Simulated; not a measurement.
# Si4Be, r2SCAN: a self-consistent calculation at fixed positions

Program: an electronic-structure code (development build), plane waves with its own PAW datasets. The system is an isolated atom, molecule or cluster in a periodic box.

## Input

Lengths are in Å, energies in eV and positions fractional. Keys for the starting density, mixing and convergence are left out.

```yaml
crystal:
  lattice:
    - [12.659707, 0.0, 0.0]
    - [0.0, 12.659707, 0.0]
    - [0.0, 0.0, 12.659707]
  atoms:
    - { symbol: Si, position: [0.347593794, 0.5, 0.401607849] }
    - { symbol: Be, position: [0.5, 0.5, 0.5] }
    - { symbol: Si, position: [0.5, 0.347593794, 0.598392151] }
    - { symbol: Si, position: [0.652406206, 0.5, 0.401607849] }
    - { symbol: Si, position: [0.5, 0.652406206, 0.598392151] }
kpoints:
  mp_grid: { grid: [1, 1, 1], shift: [0.0, 0.0, 0.0] }
magnetization:
  spin_polarized: false
scf:
  occupations: { method: fermi_dirac, width: 0.0504 }
  lower_state_search: "off"
hamiltonian:
  pseudopotentials: { kind: paw }
  xc: r2scan
basis:
  ecutwfc: 500
```

## Result

- Free energy: -2635.5738 eV per cell, -527.1148 eV per atom (its zero depends on the PAW datasets)
- Energy extrapolated to zero smearing: -2635.5294 eV per cell
- Valence electrons: 18
- k-points at the start of the run: 1
- Spin: not polarised

Electrons near each atom are the smooth valence density's integral over a sphere (radii in Å: Si 1.40, Be 1.31). The spheres may overlap, only waves up to 11 Å⁻¹ are summed, and the values aren't ionic charges.

| Atom | Electrons |
|---|---|
| Si 1 | 2.63 |
| Be 2 | 2.01 |
| Si 3 | 2.63 |
| Si 4 | 2.63 |
| Si 5 | 2.63 |

Long-wave Fourier components of the smooth valence density, as its integral over the cell times exp(-iG·r), in electrons:

| h k l | d, Å | Re | Im |
|---|---|---|---|
| 0 0 1 | 12.660 | -14.0 | 0.00 |
| 0 1 0 | 12.660 | -13.5 | 0.00 |
| 1 0 0 | 12.660 | -13.5 | 0.00 |
| 0 1 1 | 8.952 | 10.6 | 1.68 |
| 0 1 -1 | 8.952 | 10.6 | -1.68 |
| 1 0 1 | 8.952 | 10.6 | -1.68 |
| 1 0 -1 | 8.952 | 10.6 | 1.68 |
| 1 1 0 | 8.952 | 9.62 | 0.00 |
| 1 -1 0 | 8.952 | 9.62 | 0.00 |
| 1 1 1 | 7.309 | -7.66 | 0.00 |
| 1 1 -1 | 7.309 | -7.66 | 0.00 |
| 1 -1 1 | 7.309 | -7.66 | 0.00 |
| 1 -1 -1 | 7.309 | -7.66 | 0.00 |
| 0 0 2 | 6.330 | 5.49 | 0.00 |

This state isn't known to be the ground state.
